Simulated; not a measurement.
# InTbAg2, a composed functional: a self-consistent calculation at fixed positions

Program: an electronic-structure code (development build), plane waves with its own PAW datasets. The cell is a known structure type with other elements put in, at an estimated volume. It was generated, and needn't be a real material.

## Input

Lengths are in Å, energies in eV and positions fractional. Keys for the starting density, mixing and convergence are left out.

```yaml
crystal:
  lattice:
    - [0.0, 3.50198384, 3.50198384]
    - [3.50198384, 0.0, 3.50198384]
    - [3.50198384, 3.50198384, 0.0]
  atoms:
    - { symbol: In, position: [0.0, 0.0, 0.0] }
    - { symbol: Tb, position: [0.5, 0.5, 0.5] }
    - { symbol: Ag, position: [0.25, 0.25, 0.25] }
    - { symbol: Ag, position: [0.75, 0.75, 0.75] }
kpoints:
  mp_grid: { grid: [5, 5, 5], shift: [0.0, 0.0, 0.0] }
magnetization:
  spin_polarized: false
scf:
  occupations: { method: fermi_dirac, width: 0.0154 }
  lower_state_search: "off"
hamiltonian:
  pseudopotentials: { kind: paw }
  xc:
    exchange: { pbe: { weight: 1.0, kappa: 0.661, mu: 0.2248 } }
    correlation: lyp
basis:
  ecutwfc: 420
```

## Result

- Free energy: -30703.8010 eV per cell, -7675.9502 eV per atom (its zero depends on the PAW datasets)
- Energy extrapolated to zero smearing: -30703.7637 eV per cell
- Valence electrons: 70
- k-points at the start of the run: 10
- Spin: not polarised

Electrons near each atom are the smooth valence density's integral over a sphere (radii in Å: In 1.40, Tb 1.40, Ag 1.40). The spheres may overlap, only waves up to 11 Å⁻¹ are summed, and the values aren't ionic charges.

| Atom | Electrons |
|---|---|
| In 1 | 11.50 |
| Tb 2 | 16.92 |
| Ag 3 | 18.14 |
| Ag 4 | 18.14 |

Long-wave Fourier components of the smooth valence density, as its integral over the cell times exp(-iG·r), in electrons:

| h k l | d, Å | Re | Im |
|---|---|---|---|
| 1 1 1 | 4.044 | -4.65 | 0.00 |
| 0 0 1 | 4.044 | -4.65 | 0.00 |
| 0 1 0 | 4.044 | -4.65 | 0.00 |
| 1 0 0 | 4.044 | -4.65 | 0.00 |
| 0 1 1 | 3.502 | -6.43 | 0.00 |
| 1 0 1 | 3.502 | -6.43 | 0.00 |
| 1 1 0 | 3.502 | -6.43 | 0.00 |
| 1 2 1 | 2.476 | 37.5 | 0.00 |
| 2 1 1 | 2.476 | 37.5 | 0.00 |
| 1 1 2 | 2.476 | 37.5 | 0.00 |
| 1 -1 0 | 2.476 | 37.5 | 0.00 |
| 0 1 -1 | 2.476 | 37.5 | 0.00 |
| 1 0 -1 | 2.476 | 37.5 | 0.00 |
| 0 1 2 | 2.112 | -3.23 | 0.00 |

A later search on this cell and these settings reached a state 128 meV per atom lower, so the state above isn't the ground state.
